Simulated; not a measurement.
# Fe2Br2O2, PBEsol: a self-consistent calculation at fixed positions

Program: an electronic-structure code (development build), plane waves with its own PAW datasets. The cell is a known structure type with other elements put in, at an estimated volume. It was generated, and needn't be a real material.

## Input

Lengths are in Å, energies in eV and positions fractional. Keys for the starting density, mixing and convergence are left out.

```yaml
crystal:
  lattice:
    - [3.86936617, 0.0, 0.0]
    - [0.0, 7.89350759, 0.0]
    - [0.0, 0.0, 3.40504243]
  atoms:
    - { symbol: Fe, position: [0.0, 0.097, 0.5], spin: 4, spin_axis: [0.44721, 0.0, 0.89443] }
    - { symbol: Fe, position: [0.5, 0.903, 0.0], spin: 4, spin_axis: [0.44721, 0.0, -0.89443] }
    - { symbol: Br, position: [0.0, 0.305, 0.0] }
    - { symbol: Br, position: [0.5, 0.695, 0.5] }
    - { symbol: O, position: [0.0, 0.917, 0.0] }
    - { symbol: O, position: [0.5, 0.083, 0.5] }
kpoints:
  mp_grid: { grid: [5, 3, 5], shift: [0.0, 0.0, 0.0] }
magnetization:
  noncollinear: true
  spin_orbit: false
scf:
  occupations: { method: fermi_dirac }
hamiltonian:
  pseudopotentials: { kind: paw }
  xc: pbesol
basis:
  ecutwfc: 420
```

## Result

- Free energy: -15491.6008 eV per cell, -2581.9335 eV per atom (its zero depends on the PAW datasets)
- Energy extrapolated to zero smearing: -15491.5246 eV per cell
- Valence electrons: 58
- k-points at the start of the run: 18
- Spin: spinor wavefunctions
- Total spin moment of the cell: about (0.0, 0.0, 0.0) μB

Electrons near each atom are the smooth valence density's integral over a sphere (radii in Å: Fe 1.40, Br 1.40, O 0.95). The spheres may overlap, only waves up to 11 Å⁻¹ are summed, and the values aren't ionic charges. The spin moments are the program's own, under a smooth weight round each atom that overlaps its neighbours', so an atom can show some of a neighbour's spin and they needn't add up to the total.

| Atom | Electrons | Spin moment (x, y, z), μB |
|---|---|---|
| Fe 1 | 15.88 | 0.00, 0.00, 3.09 |
| Fe 2 | 15.88 | 0.00, 0.00, -3.09 |
| Br 3 | 6.15 | 0.00, 0.00, 0.19 |
| Br 4 | 6.15 | 0.00, 0.00, -0.19 |
| O 5 | 5.62 | 0.00, 0.00, -0.28 |
| O 6 | 5.62 | 0.00, 0.00, 0.28 |

Long-wave Fourier components of the smooth valence density, as its integral over the cell times exp(-iG·r), in electrons:

| h k l | d, Å | Re | Im |
|---|---|---|---|
| 0 1 0 | 7.894 | 30.4 | 0.00 |
| 0 2 0 | 3.947 | 7.30 | 0.00 |
| 1 1 0 | 3.474 | 0.00 | -15.8 |
| 1 -1 0 | 3.474 | 0.00 | 15.8 |
| 0 1 1 | 3.127 | 0.00 | 11.9 |
| 0 1 -1 | 3.127 | 0.00 | 11.9 |
| 1 2 0 | 2.763 | 0.00 | -10.0 |
| 1 -2 0 | 2.763 | 0.00 | 10.0 |
| 0 3 0 | 2.631 | -1.72 | 0.00 |
| 0 2 1 | 2.578 | 0.00 | 28.7 |
| 0 2 -1 | 2.578 | 0.00 | 28.7 |
| 1 0 1 | 2.556 | -8.61 | 0.00 |
| 1 0 -1 | 2.556 | -8.61 | 0.00 |
| 1 1 1 | 2.432 | -10.8 | 0.00 |

This state isn't known to be the ground state.
